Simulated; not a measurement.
# Ga2HBa, a composed functional: a self-consistent calculation at fixed positions

Program: an electronic-structure code (development build), plane waves with its own PAW datasets. The cell is a known structure type with other elements put in, then strained and with its atoms displaced. It was generated, and needn't be a real material.

## Input

Lengths are in Å, energies in eV and positions fractional. Keys for the starting density, mixing and convergence are left out.

```yaml
crystal:
  lattice:
    - [4.657402, -0.09129, -0.001491]
    - [-2.40776, 3.874327, -0.023083]
    - [-0.001761, -0.032515, 5.373139]
  atoms:
    - { symbol: Ga, position: [0.669633, 0.326148, 0.56125] }
    - { symbol: H, position: [0.688, 0.335606, 0.918471] }
    - { symbol: Ga, position: [0.353147, 0.700237, 0.434606] }
    - { symbol: Ba, position: [0.01684, 0.019111, 0.00084] }
kpoints:
  mp_grid: { grid: [5, 5, 4], shift: [0.0, 0.0, 0.0] }
magnetization:
  spin_polarized: false
scf:
  occupations: { method: tetrahedron }
  lower_state_search: "off"
hamiltonian:
  pseudopotentials: { kind: paw }
  xc: { exchange: { b88: 0.85, pbe: 0.15 }, correlation: lda }
basis:
  ecutwfc: 420
```

## Result

- Free energy: -13703.3527 eV per cell, -3425.8382 eV per atom (its zero depends on the PAW datasets)
- Valence electrons: 37
- k-points at the start of the run: 51
- Spin: not polarised

Electrons near each atom are the smooth valence density's integral over a sphere (radii in Å: Ga 1.40, H 0.66, Ba 1.40). The spheres may overlap, only waves up to 11 Å⁻¹ are summed, and the values aren't ionic charges.

| Atom | Electrons |
|---|---|
| Ga 1 | 11.97 |
| H 2 | 0.67 |
| Ga 3 | 11.97 |
| Ba 4 | 7.36 |

Long-wave Fourier components of the smooth valence density, as its integral over the cell times exp(-iG·r), in electrons:

| h k l | d, Å | Re | Im |
|---|---|---|---|
| 0 0 1 | 5.373 | -13.4 | 0.10 |
| 1 -1 0 | 4.050 | -7.09 | -0.73 |
| 1 0 0 | 3.908 | -6.57 | 1.04 |
| 0 1 0 | 3.826 | -3.44 | -0.64 |
| 1 -1 1 | 3.243 | 19.8 | -0.35 |
| 1 -1 -1 | 3.225 | 6.85 | -0.31 |
| 1 0 -1 | 3.171 | 19.3 | -0.91 |
| 1 0 1 | 3.150 | 6.38 | -0.07 |
| 0 1 -1 | 3.135 | 2.93 | -0.89 |
| 0 1 1 | 3.099 | 16.8 | -2.12 |
| 0 0 2 | 2.686 | 15.1 | 0.85 |
| 2 -1 0 | 2.327 | 17.9 | -1.26 |
| 1 -2 0 | 2.276 | 17.1 | 1.57 |
| 1 -1 2 | 2.244 | -13.0 | -1.18 |

This state isn't known to be the ground state.
